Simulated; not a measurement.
# O4Na6Tm2, PBE: a self-consistent calculation at fixed positions

Program: an electronic-structure code (development build), plane waves with its own PAW datasets. The cell is a known structure type with other elements put in, at an estimated volume. It was generated, and needn't be a real material.

## Input

Lengths are in Å, energies in eV and positions fractional. Keys for the starting density, mixing and convergence are left out.

```yaml
crystal:
  lattice:
    - [0.0, 0.0, 6.072402]
    - [5.597964, 0.0, 0.0]
    - [2.798982, 5.597964, -3.036201]
  atoms:
    - { symbol: O, position: [0.1344, 0.1391, 0.2688] }
    - { symbol: O, position: [0.8656, 0.8609, 0.7312] }
    - { symbol: O, position: [0.3656, 0.4079, 0.7312] }
    - { symbol: O, position: [0.6344, 0.5921, 0.2688] }
    - { symbol: Na, position: [0.25, 0.5, 0.0] }
    - { symbol: Na, position: [0.75, 0.5, 0.0] }
    - { symbol: Tm, position: [0.0, 0.0, 0.0] }
    - { symbol: Tm, position: [0.5, 0.0, 0.0] }
    - { symbol: Na, position: [0.4905, 0.7595, 0.481] }
    - { symbol: Na, position: [0.0095, 0.2405, 0.519] }
    - { symbol: Na, position: [0.5095, 0.2405, 0.519] }
    - { symbol: Na, position: [0.9905, 0.7595, 0.481] }
kpoints:
  mp_grid: { grid: [4, 4, 3], shift: [0.5, 0.0, 0.5] }
magnetization:
  spin_polarized: false
scf:
  occupations: { method: fermi_dirac }
  lower_state_search: "off"
hamiltonian:
  pseudopotentials: { kind: paw }
  xc: pbe
basis:
  ecutwfc: 420
```

## Result

- Free energy: -37014.8763 eV per cell, -3084.5730 eV per atom (its zero depends on the PAW datasets)
- Energy extrapolated to zero smearing: -37014.5048 eV per cell
- Valence electrons: 124
- k-points at the start of the run: 24
- Spin: not polarised

Electrons near each atom are the smooth valence density's integral over a sphere (radii in Å: O 0.95, Na 1.40, Tm 1.40). The spheres may overlap, only waves up to 11 Å⁻¹ are summed, and the values aren't ionic charges.

| Atom | Electrons |
|---|---|
| O 1 | 5.61 |
| O 2 | 5.61 |
| O 3 | 5.61 |
| O 4 | 5.61 |
| Na 5 | 8.44 |
| Na 6 | 8.44 |
| Tm 7 | 21.26 |
| Tm 8 | 21.26 |
| Na 9 | 8.46 |
| Na 10 | 8.46 |
| Na 11 | 8.46 |
| Na 12 | 8.46 |

Long-wave Fourier components of the smooth valence density, as its integral over the cell times exp(-iG·r), in electrons:

| h k l | d, Å | Re | Im |
|---|---|---|---|
| 0 0 1 | 5.598 | 21.8 | 0.00 |
| 0 1 0 | 5.007 | 23.2 | 0.00 |
| 0 1 1 | 5.007 | 23.2 | 0.00 |
| 1 1 1 | 3.316 | -19.4 | 0.00 |
| 1 1 -1 | 3.316 | 19.4 | 0.00 |
| 1 -1 0 | 3.316 | 19.4 | 0.00 |
| 1 -1 -2 | 3.316 | -19.4 | 0.00 |
| 0 1 2 | 3.105 | 16.4 | 0.00 |
| 0 1 -1 | 3.105 | 16.4 | 0.00 |
| 2 0 -1 | 3.036 | 10.0 | 0.00 |
| 0 0 2 | 2.799 | 51.8 | 0.00 |
| 0 2 1 | 2.799 | 52.8 | 0.00 |
| 2 0 0 | 2.669 | 39.8 | 0.00 |
| 2 0 -2 | 2.669 | 39.8 | 0.00 |

This state isn't known to be the ground state.
